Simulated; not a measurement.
# Ba2WNiO6, a composed functional: a self-consistent calculation at fixed positions

Program: an electronic-structure code (development build), plane waves with its own PAW datasets. The cell is disordered. It was generated, and needn't be a real material.

## Input

Lengths are in Å, energies in eV and positions fractional. Keys for the starting density, mixing and convergence are left out.

```yaml
crystal:
  lattice:
    - [4.666489, 0.073557, 0.724028]
    - [-0.10853, 5.011417, 1.06254]
    - [-0.099399, -0.076221, 6.323048]
  atoms:
    - { symbol: Ba, position: [0.948871, 0.414444, 0.667766] }
    - { symbol: Ba, position: [0.609013, 0.274978, 0.238508] }
    - { symbol: W, position: [0.312669, 0.735161, 0.922117] }
    - { symbol: Ni, position: [0.476052, 0.722453, 0.472678] }
    - { symbol: O, position: [0.679335, 0.012252, 0.921898] }
    - { symbol: O, position: [0.154433, 0.973131, 0.370916] }
    - { symbol: O, position: [0.822243, 0.706108, 0.980112] }
    - { symbol: O, position: [0.425809, 0.249725, 0.841633] }
    - { symbol: O, position: [0.091803, 0.508999, 0.246674] }
    - { symbol: O, position: [0.382044, 0.088885, 0.638451] }
kpoints:
  mp_grid: { grid: [4, 4, 3], shift: [0.5, 0.5, 0.5] }
magnetization:
  spin_polarized: false
scf:
  occupations: { method: fermi_dirac, width: 0.0228 }
  lower_state_search: "off"
hamiltonian:
  pseudopotentials: { kind: paw }
  xc:
    exchange: { pbe: { weight: 1.0, kappa: 0.675, mu: 0.2292 } }
    correlation: pbesol
basis:
  ecutwfc: 420
```

## Result

- Free energy: -31588.3006 eV per cell, -3158.8301 eV per atom (its zero depends on the PAW datasets)
- Energy extrapolated to zero smearing: -31588.2911 eV per cell
- Valence electrons: 88
- k-points at the start of the run: 24
- Spin: not polarised

Electrons near each atom are the smooth valence density's integral over a sphere (radii in Å: Ba 1.40, W 1.40, Ni 1.38, O 0.95). The spheres may overlap, only waves up to 11 Å⁻¹ are summed, and the values aren't ionic charges.

| Atom | Electrons |
|---|---|
| Ba 1 | 7.48 |
| Ba 2 | 7.51 |
| W 3 | 11.91 |
| Ni 4 | 17.35 |
| O 5 | 5.54 |
| O 6 | 5.42 |
| O 7 | 5.54 |
| O 8 | 5.52 |
| O 9 | 5.51 |
| O 10 | 5.50 |

Long-wave Fourier components of the smooth valence density, as its integral over the cell times exp(-iG·r), in electrons:

| h k l | d, Å | Re | Im |
|---|---|---|---|
| 0 0 1 | 6.145 | -3.25 | 4.08 |
| 0 1 0 | 5.025 | -2.02 | 14.5 |
| 1 0 0 | 4.678 | -19.4 | -9.94 |
| 0 1 1 | 4.323 | 2.50 | 1.20 |
| 1 0 1 | 3.991 | 8.57 | 1.92 |
| 0 1 -1 | 3.565 | -1.95 | -7.06 |
| 1 0 -1 | 3.501 | 6.40 | 11.7 |
| 1 -1 0 | 3.425 | -13.3 | 5.66 |
| 1 1 0 | 3.422 | -0.74 | -8.40 |
| 1 1 1 | 3.336 | -3.04 | 15.1 |
| 0 0 2 | 3.072 | 10.9 | 15.7 |
| 1 -1 -1 | 3.035 | -3.86 | -5.65 |
| 1 -1 1 | 2.950 | -1.14 | -8.71 |
| 0 1 2 | 2.882 | -7.46 | 30.8 |

This state isn't known to be the ground state.
